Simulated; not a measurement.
# F6FeSn, PBE: a self-consistent calculation at fixed positions

Program: an electronic-structure code (development build), plane waves with its own PAW datasets. The cell is strained, with displaced atoms. It was generated, and needn't be a real material.

## Input

Lengths are in Å, energies in eV and positions fractional. Keys for the starting density, mixing and convergence are left out.

```yaml
crystal:
  lattice:
    - [5.228361, 0.019005, -0.037686]
    - [-2.597721, 4.536214, -0.001045]
    - [-2.642216, 1.485309, 4.576004]
  atoms:
    - { symbol: F, position: [0.422218, 0.982954, 0.254629] }
    - { symbol: F, position: [0.012676, 0.188602, 0.241876] }
    - { symbol: F, position: [0.808797, 0.587118, 0.254619] }
    - { symbol: F, position: [0.571295, 0.005133, 0.752535] }
    - { symbol: F, position: [0.974641, 0.807646, 0.753266] }
    - { symbol: F, position: [0.19585, 0.418294, 0.756001] }
    - { symbol: Fe, position: [0.492272, 0.497916, 0.493725] }
    - { symbol: Sn, position: [0.991819, 0.999915, 0.994074] }
kpoints:
  mp_grid: { grid: [4, 4, 4], shift: [0.5, 0.5, 0.5] }
magnetization:
  spin_polarized: false
scf:
  occupations: { method: fermi_dirac, width: 0.0154 }
  lower_state_search: "off"
hamiltonian:
  pseudopotentials: { kind: paw }
  xc: pbe
basis:
  ecutwfc: 420
```

## Result

- Free energy: -15351.7154 eV per cell, -1918.9644 eV per atom (its zero depends on the PAW datasets)
- Energy extrapolated to zero smearing: -15351.7154 eV per cell
- Valence electrons: 72
- k-points at the start of the run: 32
- Spin: not polarised

Electrons near each atom are the smooth valence density's integral over a sphere (radii in Å: F 0.96, Fe 1.40, Sn 1.40). The spheres may overlap, only waves up to 11 Å⁻¹ are summed, and the values aren't ionic charges.

| Atom | Electrons |
|---|---|
| F 1 | 6.67 |
| F 2 | 6.70 |
| F 3 | 6.69 |
| F 4 | 6.70 |
| F 5 | 6.70 |
| F 6 | 6.68 |
| Fe 7 | 14.59 |
| Sn 8 | 12.93 |

Long-wave Fourier components of the smooth valence density, as its integral over the cell times exp(-iG·r), in electrons:

| h k l | d, Å | Re | Im |
|---|---|---|---|
| 0 0 1 | 4.563 | -2.48 | -0.15 |
| 0 1 0 | 4.325 | 3.29 | 0.55 |
| 1 -1 -1 | 4.301 | 3.49 | 0.52 |
| 1 0 0 | 4.293 | 2.61 | 0.08 |
| 1 0 -1 | 3.817 | 17.9 | 0.32 |
| 0 1 1 | 3.771 | 17.5 | 0.41 |
| 1 -1 0 | 3.757 | 18.4 | 1.27 |
| 0 1 -1 | 2.746 | 21.9 | -0.74 |
| 1 -1 -2 | 2.739 | 20.3 | -0.49 |
| 1 0 1 | 2.712 | 22.1 | 1.10 |
| 1 1 0 | 2.630 | 3.73 | 0.90 |
| 2 -1 -1 | 2.614 | 3.71 | 0.36 |
| 1 -2 -1 | 2.614 | 5.36 | -0.60 |
| 1 0 -2 | 2.363 | -7.51 | 0.42 |

This state isn't known to be the ground state.
